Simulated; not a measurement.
# Se8In2Sc3Na, r2SCAN: a self-consistent calculation at fixed positions

Program: an electronic-structure code (development build), plane waves with its own PAW datasets. The cell is a known structure type with other elements put in, at an estimated volume. It was generated, and needn't be a real material.

## Input

Lengths are in Å, energies in eV and positions fractional. Keys for the starting density, mixing and convergence are left out.

```yaml
crystal:
  lattice:
    - [8.18349, 0.0, 0.0]
    - [-4.091745, 7.087111, 0.0]
    - [0.0, 0.0, 6.59557]
  atoms:
    - { symbol: Se, position: [0.33333, 0.66667, 0.76685] }
    - { symbol: Se, position: [0.66667, 0.33333, 0.23315] }
    - { symbol: Se, position: [0.65026, 0.82513, 0.23565] }
    - { symbol: Se, position: [0.17487, 0.82513, 0.23565] }
    - { symbol: Se, position: [0.17487, 0.34974, 0.23565] }
    - { symbol: Se, position: [0.82513, 0.65026, 0.76435] }
    - { symbol: Se, position: [0.82513, 0.17487, 0.76435] }
    - { symbol: Se, position: [0.34974, 0.17487, 0.76435] }
    - { symbol: In, position: [0.33333, 0.66667, 0.39265] }
    - { symbol: In, position: [0.66667, 0.33333, 0.60735] }
    - { symbol: Sc, position: [0.5, 0.0, 0.0] }
    - { symbol: Sc, position: [0.0, 0.5, 0.0] }
    - { symbol: Sc, position: [0.5, 0.5, 0.0] }
    - { symbol: Na, position: [0.0, 0.0, 0.5] }
kpoints:
  mp_grid: { grid: [3, 3, 3], shift: [0.0, 0.0, 0.5] }
magnetization:
  spin_polarized: false
scf:
  occupations: { method: cold, width: 0.1762 }
  lower_state_search: "off"
hamiltonian:
  pseudopotentials: { kind: paw }
  xc: r2scan
basis:
  ecutwfc: 500
```

## Result

- Free energy: -62978.8739 eV per cell, -4498.4910 eV per atom (its zero depends on the PAW datasets)
- Energy extrapolated to zero smearing: -62978.8739 eV per cell
- Valence electrons: 196
- k-points at the start of the run: 7
- Spin: not polarised

Electrons near each atom are the smooth valence density's integral over a sphere (radii in Å: Se 1.40, In 1.40, Sc 1.40, Na 1.40). The spheres may overlap, only waves up to 11 Å⁻¹ are summed, and the values aren't ionic charges.

| Atom | Electrons |
|---|---|
| Se 1 | 15.20 |
| Se 2 | 15.20 |
| Se 3 | 15.15 |
| Se 4 | 15.15 |
| Se 5 | 15.15 |
| Se 6 | 15.15 |
| Se 7 | 15.15 |
| Se 8 | 15.15 |
| In 9 | 11.72 |
| In 10 | 11.72 |
| Sc 11 | 9.29 |
| Sc 12 | 9.29 |
| Sc 13 | 9.29 |
| Na 14 | 8.19 |

Long-wave Fourier components of the smooth valence density, as its integral over the cell times exp(-iG·r), in electrons:

| h k l | d, Å | Re | Im |
|---|---|---|---|
| 0 1 0 | 7.087 | -18.0 | 0.00 |
| 1 0 0 | 7.087 | -18.0 | 0.00 |
| 1 -1 0 | 7.087 | -18.0 | 0.00 |
| 0 0 1 | 6.596 | 13.4 | 0.00 |
| 0 1 1 | 4.828 | 5.08 | 0.00 |
| 0 1 -1 | 4.828 | -22.7 | 0.00 |
| 1 0 1 | 4.828 | -22.7 | 0.00 |
| 1 0 -1 | 4.828 | 5.08 | 0.00 |
| 1 -1 1 | 4.828 | 5.08 | 0.00 |
| 1 -1 -1 | 4.828 | -22.7 | 0.00 |
| 1 1 0 | 4.092 | 18.8 | 0.00 |
| 1 -2 0 | 4.092 | 18.8 | 0.00 |
| 2 -1 0 | 4.092 | 18.8 | 0.00 |
| 0 2 0 | 3.544 | -28.3 | 0.00 |

This state isn't known to be the ground state.
